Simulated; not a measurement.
# Ti2O4, PBEsol with spin-orbit coupling: a self-consistent calculation at fixed positions

Program: an electronic-structure code (development build), plane waves with its own PAW datasets. The cell is strained, with displaced atoms. It was generated, and needn't be a real material.

## Input

Lengths are in Å, energies in eV and positions fractional. Keys for the starting density, mixing and convergence are left out.

```yaml
crystal:
  lattice:
    - [-1.87067159, 1.90753667, 4.77954165]
    - [1.9088738, -1.90023039, 4.79182206]
    - [1.88220385, 1.91176265, -4.77663758]
  atoms:
    - { symbol: Ti, position: [0.98156489, 0.00383839, 0.97916005], spin: 1, spin_axis: [0.34356, 0.34896, -0.87189] }
    - { symbol: Ti, position: [0.74541899, 0.2527052, 0.49767824], spin: 1, spin_axis: [0.34356, 0.34896, -0.87189] }
    - { symbol: O, position: [0.17283545, 0.1697194, 0.98512604] }
    - { symbol: O, position: [0.92478555, 0.42201852, 0.49607766] }
    - { symbol: O, position: [0.5778053, 0.0699748, 0.50936581] }
    - { symbol: O, position: [0.82094542, 0.82855782, 0.00212826] }
kpoints:
  mp_grid: { grid: [5, 5, 7], shift: [0.5, 0.5, 0.0] }
magnetization:
  noncollinear: true
  spin_orbit: true
scf:
  occupations: { method: fermi_dirac, width: 0.1478 }
hamiltonian:
  pseudopotentials: { kind: paw_fr }
  xc: pbesol
basis:
  ecutwfc: 420
```

## Result

- Free energy: -7195.7605 eV per cell, -1199.2934 eV per atom (its zero depends on the PAW datasets)
- Energy extrapolated to zero smearing: -7195.7600 eV per cell
- Valence electrons: 48
- k-points at the start of the run: 175
- Spin: spinor wavefunctions, with every site's spin moment under 0.01 μB

Electrons near each atom are the smooth valence density's integral over a sphere (radii in Å: Ti 1.40, O 0.95). The spheres may overlap, only waves up to 11 Å⁻¹ are summed, and the values aren't ionic charges.

| Atom | Electrons |
|---|---|
| Ti 1 | 12.98 |
| Ti 2 | 12.88 |
| O 3 | 5.88 |
| O 4 | 5.88 |
| O 5 | 5.86 |
| O 6 | 5.86 |

Long-wave Fourier components of the smooth valence density, as its integral over the cell times exp(-iG·r), in electrons:

| h k l | d, Å | Re | Im |
|---|---|---|---|
| 1 1 -1 | 4.786 | 0.05 | 0.00 |
| 1 0 0 | 3.549 | 12.2 | 13.6 |
| 0 1 -1 | 3.545 | 12.3 | 10.7 |
| 0 1 0 | 3.534 | 12.7 | -12.6 |
| 1 0 -1 | 3.515 | 12.1 | -12.4 |
| 0 0 1 | 2.699 | -0.06 | 1.26 |
| 1 -1 0 | 2.682 | -0.05 | 1.02 |
| 1 2 -1 | 2.451 | -1.08 | -1.89 |
| 2 1 -1 | 2.450 | -1.63 | 2.02 |
| 1 2 -2 | 2.447 | -2.44 | 0.69 |
| 2 1 -2 | 2.431 | -1.23 | -1.58 |
| 2 2 -2 | 2.393 | 7.96 | -0.56 |
| 1 1 0 | 2.357 | 3.07 | 0.43 |
| 0 2 -1 | 2.345 | 2.52 | -1.52 |

This state isn't known to be the ground state.
